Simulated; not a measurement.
# InCs2Cl6Na, PBE: a self-consistent calculation at fixed positions

Program: an electronic-structure code (development build), plane waves with its own PAW datasets. The cell is disordered. It was generated, and needn't be a real material.

## Input

Lengths are in Å, energies in eV and positions fractional. Keys for the starting density, mixing and convergence are left out.

```yaml
crystal:
  lattice:
    - [7.620919, 0.132213, 1.564719]
    - [-0.295262, 6.098047, -0.06804]
    - [-0.318297, 0.23937, 6.199551]
  atoms:
    - { symbol: In, position: [0.257266, 0.548565, 0.620341] }
    - { symbol: Cs, position: [0.713361, 0.70178, 0.471529] }
    - { symbol: Cs, position: [0.295864, 0.889792, 0.128163] }
    - { symbol: Cl, position: [0.047821, 0.056982, 0.573162] }
    - { symbol: Cl, position: [0.942318, 0.277119, 0.230551] }
    - { symbol: Cl, position: [0.758452, 0.196132, 0.661045] }
    - { symbol: Cl, position: [0.355839, 0.09823, 0.612803] }
    - { symbol: Cl, position: [0.779094, 0.027754, 0.020354] }
    - { symbol: Cl, position: [0.981077, 0.751058, 0.842329] }
    - { symbol: Na, position: [0.569766, 0.405203, 0.012443] }
kpoints:
  mp_grid: { grid: [3, 3, 3], shift: [0.0, 0.0, 0.0] }
magnetization:
  spin_polarized: false
scf:
  occupations: { method: fermi_dirac }
  lower_state_search: "off"
hamiltonian:
  pseudopotentials: { kind: paw }
  xc: pbe
basis:
  ecutwfc: 420
```

## Result

- Free energy: -24906.5165 eV per cell, -2490.6517 eV per atom (its zero depends on the PAW datasets)
- Energy extrapolated to zero smearing: -24906.3873 eV per cell
- Valence electrons: 82
- k-points at the start of the run: 14
- Spin: not polarised

Electrons near each atom are the smooth valence density's integral over a sphere (radii in Å: In 1.40, Cs 1.40, Cl 1.28, Na 1.40). The spheres may overlap, only waves up to 11 Å⁻¹ are summed, and the values aren't ionic charges.

| Atom | Electrons |
|---|---|
| In 1 | 11.28 |
| Cs 2 | 6.70 |
| Cs 3 | 6.70 |
| Cl 4 | 6.21 |
| Cl 5 | 6.14 |
| Cl 6 | 6.21 |
| Cl 7 | 6.19 |
| Cl 8 | 6.23 |
| Cl 9 | 6.23 |
| Na 10 | 8.15 |

Long-wave Fourier components of the smooth valence density, as its integral over the cell times exp(-iG·r), in electrons:

| h k l | d, Å | Re | Im |
|---|---|---|---|
| 1 0 0 | 7.686 | 4.18 | 0.84 |
| 0 0 1 | 6.137 | -5.19 | 11.0 |
| 0 1 0 | 6.098 | 3.39 | -2.93 |
| 1 0 1 | 5.197 | 1.47 | 10.4 |
| 1 -1 0 | 4.867 | -0.01 | 1.32 |
| 1 1 0 | 4.692 | 14.7 | 4.51 |
| 1 0 -1 | 4.475 | -9.02 | 8.14 |
| 0 1 1 | 4.404 | -0.21 | -3.14 |
| 0 1 -1 | 4.252 | 3.02 | 0.81 |
| 1 1 1 | 3.964 | -7.27 | 5.66 |
| 1 -1 1 | 3.947 | -1.77 | -7.97 |
| 2 0 0 | 3.843 | -10.3 | 3.82 |
| 1 -1 -1 | 3.693 | -4.68 | -9.81 |
| 1 1 -1 | 3.529 | 23.0 | 1.21 |

This state isn't known to be the ground state.
